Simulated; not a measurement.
# CaAl2Ge2, a composed functional with spin-orbit coupling: a self-consistent calculation at fixed positions

Program: an electronic-structure code (development build), plane waves with its own PAW datasets. The cell matches entry 8101147 of the Crystallography Open Database, at 1.037 times its volume per atom.

## Input

Lengths are in Å, energies in eV and positions fractional. Keys for the starting density, mixing and convergence are left out.

```yaml
crystal:
  lattice:
    - [4.226599, 0.0, 0.0]
    - [-2.1133, 3.660347, 0.0]
    - [0.0, 0.0, 7.263832]
  atoms:
    - { symbol: Ca, position: [0.0, 0.0, 0.0] }
    - { symbol: Al, position: [0.3333, 0.6667, 0.6293] }
    - { symbol: Al, position: [0.6667, 0.3333, 0.3707] }
    - { symbol: Ge, position: [0.3333, 0.6667, 0.26217] }
    - { symbol: Ge, position: [0.6667, 0.3333, 0.73783] }
kpoints:
  mp_grid: { grid: [3, 3, 2], shift: [0, 0, 0] }
magnetization:
  noncollinear: true
  spin_orbit: true
scf:
  occupations: { method: gaussian, width: 0.1713 }
hamiltonian:
  pseudopotentials: { kind: paw_fr }
  xc:
    exchange: hjs_pbesol
    correlation: pbesol
    exx: { coeff: 0.163, omega: 0.217 }
basis:
  ecutwfc: 420
```

## Result

The hybrid ran on the mesh above. Its free energy and density were then corrected to a 5×5×3 mesh, by adding the change that a PBEsol run showed between the two meshes.

- Free energy: -11377.8548 eV per cell, -2275.5710 eV per atom (its zero depends on the PAW datasets)
- Valence electrons: 44
- k-points at the start of the run: 8
- Spin: spinor wavefunctions, with every site's spin moment under 0.01 μB

Electrons near each atom are the smooth valence density's integral over a sphere (radii in Å: Ca 1.40, Al 1.40, Ge 1.40). The spheres may overlap, only waves up to 11 Å⁻¹ are summed, and the values aren't ionic charges.

| Atom | Electrons |
|---|---|
| Ca 1 | 8.41 |
| Al 2 | 2.04 |
| Al 3 | 2.04 |
| Ge 4 | 13.18 |
| Ge 5 | 13.18 |

Long-wave Fourier components of the smooth valence density, as its integral over the cell times exp(-iG·r), in electrons:

| h k l | d, Å | Re | Im |
|---|---|---|---|
| 0 0 1 | 7.264 | 3.65 | 0.00 |
| 0 1 0 | 3.660 | -5.31 | 0.00 |
| 1 0 0 | 3.660 | -5.31 | 0.00 |
| 1 -1 0 | 3.660 | -5.32 | 0.00 |
| 0 0 2 | 3.632 | -15.0 | 0.00 |
| 1 0 1 | 3.269 | -9.64 | 0.00 |
| 1 0 -1 | 3.269 | 24.0 | 0.00 |
| 0 1 1 | 3.269 | 24.0 | 0.00 |
| 0 1 -1 | 3.269 | -9.64 | 0.00 |
| 1 -1 1 | 3.269 | 24.0 | 0.00 |
| 1 -1 -1 | 3.269 | -9.64 | 0.00 |
| 0 1 2 | 2.578 | 11.5 | 0.00 |
| 0 1 -2 | 2.578 | 15.6 | 0.00 |
| 1 0 2 | 2.578 | 15.6 | 0.00 |

This state isn't known to be the ground state.
